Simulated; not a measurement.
# Tb2As4Cu2, PBE: a self-consistent calculation at fixed positions

Program: an electronic-structure code (development build), plane waves with its own PAW datasets. The cell is strained, with displaced atoms. It was generated, and needn't be a real material.

## Input

Lengths are in Å, energies in eV and positions fractional. Keys for the starting density, mixing and convergence are left out.

```yaml
crystal:
  lattice:
    - [3.909371, 0.010571, -0.019758]
    - [0.010571, 3.804154, -0.014166]
    - [-0.050146, -0.035954, 9.775751]
  atoms:
    - { symbol: Tb, position: [0.236982, 0.2655, 0.246051], spin: 6.0 }
    - { symbol: Tb, position: [0.746237, 0.693267, 0.789398], spin: -6.0 }
    - { symbol: As, position: [0.757801, 0.197637, 0.007317] }
    - { symbol: As, position: [0.247252, 0.837071, 0.016112] }
    - { symbol: As, position: [0.75215, 0.735938, 0.385832] }
    - { symbol: As, position: [0.278227, 0.225424, 0.630243] }
    - { symbol: Cu, position: [0.806616, 0.269859, 0.488707], spin: 1.0 }
    - { symbol: Cu, position: [0.191297, 0.816894, 0.483567], spin: -1.0 }
kpoints:
  mp_grid: { grid: [5, 5, 2], shift: [0.5, 0.5, 0.5] }
magnetization:
  spin_polarized: true
scf:
  occupations: { method: fermi_dirac }
hamiltonian:
  pseudopotentials: { kind: paw }
  xc: pbe
basis:
  ecutwfc: 420
```

## Result

- Free energy: -52565.0696 eV per cell, -6570.6337 eV per atom (its zero depends on the PAW datasets)
- Energy extrapolated to zero smearing: -52564.8749 eV per cell
- Valence electrons: 136
- k-points at the start of the run: 25
- Spin: collinear
- Total spin moment of the cell: about 0.1 μB

Electrons near each atom are the smooth valence density's integral over a sphere (radii in Å: Tb 1.40, As 1.40, Cu 1.40). The spheres may overlap, only waves up to 11 Å⁻¹ are summed, and the values aren't ionic charges. The spin moments are the program's own, from other spheres that don't overlap.

| Atom | Electrons | Spin moment, μB |
|---|---|---|
| Tb 1 | 16.86 | 5.81 |
| Tb 2 | 16.80 | -5.80 |
| As 3 | 14.36 | 0.00 |
| As 4 | 14.34 | 0.00 |
| As 5 | 15.17 | 0.00 |
| As 6 | 14.49 | 0.01 |
| Cu 7 | 19.53 | 0.01 |
| Cu 8 | 19.68 | 0.01 |

Long-wave Fourier components of the smooth valence density, as its integral over the cell times exp(-iG·r), in electrons:

| h k l | d, Å | Re | Im |
|---|---|---|---|
| 0 0 1 | 9.775 | -23.9 | -4.82 |
| 0 0 2 | 4.888 | 30.7 | 8.59 |
| 1 0 0 | 3.909 | 11.1 | 0.28 |
| 0 1 0 | 3.804 | 8.93 | -3.04 |
| 1 0 -1 | 3.643 | 2.21 | 5.91 |
| 1 0 1 | 3.617 | -20.5 | -2.05 |
| 0 1 -1 | 3.554 | 11.8 | 4.55 |
| 0 1 1 | 3.536 | -5.01 | -0.44 |
| 0 0 3 | 3.258 | -3.71 | -11.4 |
| 1 0 -2 | 3.068 | 37.0 | 0.29 |
| 1 0 2 | 3.038 | -16.1 | 7.30 |
| 0 1 -2 | 3.013 | 42.4 | 6.31 |
| 0 1 2 | 2.991 | -8.60 | -3.05 |
| 1 1 0 | 2.734 | 4.06 | -13.7 |

This state isn't known to be the ground state. An open f shell has many self-consistent states, and a run often ends in a higher one.
